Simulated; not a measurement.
# Au4Sr2Si4, r2SCAN: a self-consistent calculation at fixed positions

Program: an electronic-structure code (development build), plane waves with its own PAW datasets. The cell is a slab in vacuum. It was generated, and needn't be a real material.

## Input

Lengths are in Å, energies in eV and positions fractional. Keys for the starting density, mixing and convergence are left out.

```yaml
crystal:
  lattice:
    - [4.441979, 0.0, 0.0]
    - [0.117995, -4.524619, 0.0]
    - [0.0, 0.0, 26.50617264]
  atoms:
    - { symbol: Au, position: [0.333021, 0.24032, 0.47826204] }
    - { symbol: Au, position: [0.868884, 0.720794, 0.67931998] }
    - { symbol: Au, position: [0.815698, 0.732149, 0.47322998] }
    - { symbol: Au, position: [0.347036, 0.211003, 0.67401216] }
    - { symbol: Sr, position: [0.764451, 0.214469, 0.37883815] }
    - { symbol: Sr, position: [0.380565, 0.71214, 0.5754087] }
    - { symbol: Si, position: [0.276149, 0.742243, 0.42951114] }
    - { symbol: Si, position: [0.89651, 0.233995, 0.62122754] }
    - { symbol: Si, position: [0.287329, 0.714057, 0.32068002] }
    - { symbol: Si, position: [0.84754, 0.236661, 0.52138831] }
kpoints:
  mp_grid: { grid: [4, 4, 1], shift: [0.0, 0.0, 0.0] }
magnetization:
  spin_polarized: false
scf:
  occupations: { method: fermi_dirac, width: 0.0213 }
  lower_state_search: "off"
hamiltonian:
  pseudopotentials: { kind: paw }
  xc: r2scan
efield:
  axis: 3
  dipole_correction: true
basis:
  ecutwfc: 500
```

## Result

- Free energy: -62320.3368 eV per cell, -6232.0337 eV per atom (its zero depends on the PAW datasets)
- Energy extrapolated to zero smearing: -62320.3266 eV per cell
- Valence electrons: 112
- k-points at the start of the run: 10
- Spin: not polarised

Electrons near each atom are the smooth valence density's integral over a sphere (radii in Å: Au 1.40, Sr 1.40, Si 1.40). The spheres may overlap, only waves up to 11 Å⁻¹ are summed, and the values aren't ionic charges.

| Atom | Electrons |
|---|---|
| Au 1 | 18.04 |
| Au 2 | 17.71 |
| Au 3 | 18.06 |
| Au 4 | 17.77 |
| Sr 5 | 7.99 |
| Sr 6 | 8.01 |
| Si 7 | 3.37 |
| Si 8 | 3.19 |
| Si 9 | 2.72 |
| Si 10 | 3.39 |

Long-wave Fourier components of the smooth valence density, as its integral over the cell times exp(-iG·r), in electrons:

| h k l | d, Å | Re | Im |
|---|---|---|---|
| 0 0 1 | 26.506 | -81.9 | 23.8 |
| 0 0 2 | 13.253 | 22.7 | -15.5 |
| 0 0 3 | 8.835 | 9.11 | -19.0 |
| 0 0 4 | 6.627 | 6.39 | 43.5 |
| 0 0 5 | 5.301 | -36.4 | -34.5 |
| 0 1 0 | 4.525 | -0.17 | 0.13 |
| 0 1 1 | 4.460 | -2.01 | 0.12 |
| 0 1 -1 | 4.460 | 3.13 | 0.39 |
| 1 0 0 | 4.441 | -1.91 | 0.29 |
| 0 0 6 | 4.418 | 40.1 | 6.82 |
| 1 0 1 | 4.379 | 6.92 | 0.67 |
| 1 0 -1 | 4.379 | -1.10 | -1.30 |
| 0 1 2 | 4.282 | 2.61 | 0.83 |
| 0 1 -2 | 4.282 | -5.55 | -0.80 |

This state isn't known to be the ground state.
